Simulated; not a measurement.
# Yb2Tl2, r2SCAN +U: a self-consistent calculation at fixed positions

Program: an electronic-structure code (development build), plane waves with its own PAW datasets. The cell matches entry 1527557 of the Crystallography Open Database, at 0.972 times its volume per atom.

## Input

Lengths are in Å, energies in eV and positions fractional. Keys for the starting density, mixing and convergence are left out.

```yaml
crystal:
  lattice:
    - [3.78994073, 3.78994073, 0.0]
    - [0.0, 3.78994073, 3.78994073]
    - [3.78994073, 0.0, 3.78994073]
  atoms:
    - { symbol: Yb, position: [0.25, 0.25, 0.25] }
    - { symbol: Yb, position: [0.75, 0.75, 0.75] }
    - { symbol: Tl, position: [0.0, 0.0, 0.0] }
    - { symbol: Tl, position: [0.5, 0.5, 0.5] }
kpoints:
  mp_grid: { grid: [4, 4, 4], shift: [0.0, 0.0, 0.0] }
magnetization:
  spin_polarized: false
scf:
  occupations: { method: fermi_dirac }
hamiltonian:
  pseudopotentials: { kind: paw }
  xc: r2scan
  hubbard:
    projectors: all-electron-ortho-atomic
    sites: [{ species: Yb, l: f, u_eff: 4.04 }]
basis:
  ecutwfc: 500
```

## Result

- Free energy: -50530.3588 eV per cell, -12632.5897 eV per atom (its zero depends on the PAW datasets)
- Energy extrapolated to zero smearing: -50530.3142 eV per cell
- Valence electrons: 74
- k-points at the start of the run: 8
- Spin: not polarised

Electrons near each atom are the smooth valence density's integral over a sphere (radii in Å: Yb 1.40, Tl 1.40). The spheres may overlap, only waves up to 11 Å⁻¹ are summed, and the values aren't ionic charges.

| Atom | Electrons |
|---|---|
| Yb 1 | 22.07 |
| Yb 2 | 22.07 |
| Tl 3 | 11.41 |
| Tl 4 | 11.41 |

Eigenvalues of the Hubbard occupation matrices (for one spin):

- Yb 1 4f: 0.98 0.99 0.99 0.99 1.00 1.00 1.00
- Yb 2 4f: 0.98 0.99 0.99 0.99 1.00 1.00 1.00

Long-wave Fourier components of the smooth valence density, as its integral over the cell times exp(-iG·r), in electrons:

| h k l | d, Å | Re | Im |
|---|---|---|---|
| 1 0 1 | 3.790 | -19.8 | 0.00 |
| 1 1 0 | 3.790 | -19.8 | 0.00 |
| 0 1 1 | 3.790 | -19.8 | 0.00 |
| 1 2 1 | 2.680 | 42.8 | 0.00 |
| 1 -1 0 | 2.680 | 42.8 | 0.00 |
| 2 1 1 | 2.680 | 42.8 | 0.00 |
| 0 1 -1 | 2.680 | 42.8 | 0.00 |
| 1 0 -1 | 2.680 | 42.8 | 0.00 |
| 1 1 2 | 2.680 | 42.8 | 0.00 |
| 0 2 0 | 2.188 | -17.6 | 0.00 |
| 2 0 0 | 2.188 | -17.6 | 0.00 |
| 2 2 2 | 2.188 | -17.6 | 0.00 |
| 0 0 2 | 2.188 | -17.6 | 0.00 |
| 2 0 2 | 1.895 | 29.4 | 0.00 |

This state isn't known to be the ground state.
